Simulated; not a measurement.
# O4S2Sc4, r2SCAN: a self-consistent calculation at fixed positions

Program: an electronic-structure code (development build), plane waves with its own PAW datasets. The cell is strained, with displaced atoms. It was generated, and needn't be a real material.

## Input

Lengths are in Å, energies in eV and positions fractional. Keys for the starting density, mixing and convergence are left out.

```yaml
crystal:
  lattice:
    - [1.66522, 3.070131, 0.051784]
    - [-1.767613, 3.129248, 0.010759]
    - [0.14592, 0.128438, 12.625149]
  atoms:
    - { symbol: O, position: [0.303561, 0.345573, 0.06415] }
    - { symbol: O, position: [0.698723, 0.665945, 0.562865] }
    - { symbol: O, position: [0.318082, 0.323901, 0.44026] }
    - { symbol: O, position: [0.689951, 0.632474, 0.943674] }
    - { symbol: S, position: [0.988679, 0.027047, 0.239639] }
    - { symbol: S, position: [0.981341, 0.980928, 0.739788] }
    - { symbol: Sc, position: [0.286573, 0.359398, 0.883761] }
    - { symbol: Sc, position: [0.685171, 0.640748, 0.391478] }
    - { symbol: Sc, position: [0.292347, 0.36038, 0.612465] }
    - { symbol: Sc, position: [0.633424, 0.685301, 0.108262] }
kpoints:
  mp_grid: { grid: [6, 6, 2], shift: [0.5, 0.5, 0.5] }
magnetization:
  spin_polarized: false
scf:
  occupations: { method: fermi_dirac }
  lower_state_search: "off"
hamiltonian:
  pseudopotentials: { kind: paw }
  xc: r2scan
basis:
  ecutwfc: 500
```

## Result

- Free energy: -12669.8210 eV per cell, -1266.9821 eV per atom (its zero depends on the PAW datasets)
- Energy extrapolated to zero smearing: -12669.8210 eV per cell
- Valence electrons: 80
- k-points at the start of the run: 36
- Spin: not polarised

Electrons near each atom are the smooth valence density's integral over a sphere (radii in Å: O 0.95, S 1.32, Sc 1.40). The spheres may overlap, only waves up to 11 Å⁻¹ are summed, and the values aren't ionic charges.

| Atom | Electrons |
|---|---|
| O 1 | 5.78 |
| O 2 | 5.81 |
| O 3 | 5.79 |
| O 4 | 5.79 |
| S 5 | 5.54 |
| S 6 | 5.59 |
| Sc 7 | 9.83 |
| Sc 8 | 9.79 |
| Sc 9 | 10.07 |
| Sc 10 | 9.98 |

Long-wave Fourier components of the smooth valence density, as the integral over the cell of the density times exp(-iG·r), in electrons:

| h k l | d, Å | Re | Im |
|---|---|---|---|
| 0 0 1 | 12.620 | -0.11 | 0.40 |
| 0 0 2 | 6.310 | 12.7 | -1.90 |
| 0 0 3 | 4.207 | -0.25 | -1.09 |
| 0 0 4 | 3.155 | -18.0 | 0.77 |
| 1 1 0 | 3.098 | -18.6 | -1.07 |
| 0 1 0 | 3.046 | -19.4 | 0.25 |
| 1 1 1 | 3.023 | -8.07 | -2.23 |
| 1 1 -1 | 2.994 | 10.4 | 0.24 |
| 0 1 -1 | 2.968 | -6.50 | 1.95 |
| 1 0 0 | 2.959 | -11.0 | -1.12 |
| 0 1 1 | 2.953 | 6.49 | -0.78 |
| 1 0 1 | 2.901 | 6.81 | 1.38 |
| 1 0 -1 | 2.861 | -8.65 | -3.10 |
| 1 1 2 | 2.804 | -13.6 | -1.86 |

This state isn't known to be the ground state.
